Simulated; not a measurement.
# Tm2Cu10, PBE: a self-consistent calculation at fixed positions

Program: an electronic-structure code (development build), plane waves with its own PAW datasets. The cell is strained, with displaced atoms. It was generated, and needn't be a real material.

## Input

Lengths are in Å, energies in eV and positions fractional. Keys for the starting density, mixing and convergence are left out.

```yaml
crystal:
  lattice:
    - [-3.114008, 0.079601, 3.260338]
    - [3.256385, 0.077885, 3.402716]
    - [-0.001717, 6.440225, 0.157486]
  atoms:
    - { symbol: Tm, position: [0.001716, 0.996051, 0.999895] }
    - { symbol: Tm, position: [0.504593, 0.509229, 0.51069] }
    - { symbol: Cu, position: [0.001842, 0.240901, 0.625182] }
    - { symbol: Cu, position: [0.484096, 0.751684, 0.120484] }
    - { symbol: Cu, position: [0.250616, 0.495856, 0.872392] }
    - { symbol: Cu, position: [0.764039, 0.999224, 0.364816] }
    - { symbol: Cu, position: [0.250096, 0.998099, 0.385243] }
    - { symbol: Cu, position: [0.752187, 0.514459, 0.872152] }
    - { symbol: Cu, position: [0.005046, 0.740411, 0.624263] }
    - { symbol: Cu, position: [0.495638, 0.247722, 0.129658] }
    - { symbol: Cu, position: [0.006992, 0.482714, 0.259347] }
    - { symbol: Cu, position: [0.489884, 0.003171, 0.743473] }
kpoints:
  mp_grid: { grid: [4, 4, 3], shift: [0.5, 0.0, 0.0] }
magnetization:
  spin_polarized: false
scf:
  occupations: { method: fermi_dirac }
  lower_state_search: "off"
hamiltonian:
  pseudopotentials: { kind: paw }
  xc: pbe
basis:
  ecutwfc: 420
```

## Result

- Free energy: -92071.1917 eV per cell, -7672.5993 eV per atom (its zero depends on the PAW datasets)
- Energy extrapolated to zero smearing: -92070.8153 eV per cell
- Valence electrons: 236
- k-points at the start of the run: 24
- Spin: not polarised

Electrons near each atom are the smooth valence density's integral over a sphere (radii in Å: Tm 1.40, Cu 1.40). The spheres may overlap, only waves up to 11 Å⁻¹ are summed, and the values aren't ionic charges.

| Atom | Electrons |
|---|---|
| Tm 1 | 21.43 |
| Tm 2 | 21.46 |
| Cu 3 | 19.35 |
| Cu 4 | 19.24 |
| Cu 5 | 19.43 |
| Cu 6 | 19.38 |
| Cu 7 | 19.49 |
| Cu 8 | 19.40 |
| Cu 9 | 19.49 |
| Cu 10 | 19.31 |
| Cu 11 | 18.82 |
| Cu 12 | 18.86 |

Long-wave Fourier components of the smooth valence density, as its integral over the cell times exp(-iG·r), in electrons:

| h k l | d, Å | Re | Im |
|---|---|---|---|
| 0 0 1 | 6.435 | -2.18 | 1.87 |
| 0 1 0 | 4.703 | 0.57 | 0.80 |
| 1 0 0 | 4.502 | 1.73 | -4.38 |
| 0 1 1 | 3.857 | -11.1 | -14.6 |
| 1 0 1 | 3.749 | -9.84 | 10.9 |
| 0 1 -1 | 3.740 | -5.88 | 15.7 |
| 1 0 -1 | 3.631 | -11.3 | -11.0 |
| 1 1 0 | 3.326 | 3.45 | -2.79 |
| 0 0 2 | 3.217 | 1.82 | -1.86 |
| 1 -1 0 | 3.183 | 3.92 | 0.83 |
| 1 1 1 | 3.014 | 1.41 | 0.88 |
| 1 1 -1 | 2.898 | -1.99 | 3.99 |
| 1 -1 1 | 2.855 | 4.83 | 2.71 |
| 1 -1 -1 | 2.851 | -2.86 | -0.99 |

This state isn't known to be the ground state.
